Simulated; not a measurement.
# Ag2Zr, PBE: a self-consistent calculation at fixed positions

Program: an electronic-structure code (development build), plane waves with its own PAW datasets. The cell is a crystal's, with a point defect. It was generated, and needn't be a real material.

## Input

Lengths are in Å, energies in eV and positions fractional. Keys for the starting density, mixing and convergence are left out.

```yaml
crystal:
  lattice:
    - [3.481855, -0.004085, 0.006791]
    - [-0.004085, 3.452249, -0.010601]
    - [0.012931, -0.020184, 6.607367]
  atoms:
    - { symbol: Ag, position: [0.076832, 0.496978, 0.094903] }
    - { symbol: Ag, position: [0.582933, 0.050491, 0.886681] }
    - { symbol: Zr, position: [0.065031, 0.506721, 0.628555] }
kpoints:
  mp_grid: { grid: [5, 5, 3], shift: [0.0, 0.5, 0.5] }
magnetization:
  spin_polarized: false
scf:
  occupations: { method: fermi_dirac }
  lower_state_search: "off"
hamiltonian:
  pseudopotentials: { kind: paw }
  xc: pbe
basis:
  ecutwfc: 420
```

## Result

- Free energy: -19363.2374 eV per cell, -6454.4125 eV per atom (its zero depends on the PAW datasets)
- Energy extrapolated to zero smearing: -19363.1695 eV per cell
- Valence electrons: 50
- k-points at the start of the run: 38
- Spin: not polarised

Electrons near each atom are the smooth valence density's integral over a sphere (radii in Å: Ag 1.40, Zr 1.40). The spheres may overlap, only waves up to 11 Å⁻¹ are summed, and the values aren't ionic charges.

| Atom | Electrons |
|---|---|
| Ag 1 | 17.99 |
| Ag 2 | 18.15 |
| Zr 3 | 9.80 |

Long-wave Fourier components of the smooth valence density, as its integral over the cell times exp(-iG·r), in electrons:

| h k l | d, Å | Re | Im |
|---|---|---|---|
| 0 0 1 | 6.607 | 20.5 | 8.89 |
| 1 0 0 | 3.482 | 6.43 | -2.19 |
| 0 1 0 | 3.452 | -7.32 | -4.32 |
| 0 0 2 | 3.304 | 6.43 | -5.74 |
| 1 0 1 | 3.085 | -8.51 | -8.13 |
| 1 0 -1 | 3.075 | 3.07 | 11.1 |
| 0 1 -1 | 3.067 | 0.30 | -14.2 |
| 0 1 1 | 3.052 | 4.88 | 7.36 |
| 1 -1 0 | 2.454 | -23.9 | 8.86 |
| 1 1 0 | 2.449 | -20.6 | 14.5 |
| 1 0 2 | 2.401 | -9.37 | -22.5 |
| 0 1 -2 | 2.394 | -5.45 | -24.2 |
| 1 0 -2 | 2.392 | 13.3 | 20.4 |
| 0 1 2 | 2.380 | 0.92 | 23.0 |

This state isn't known to be the ground state.
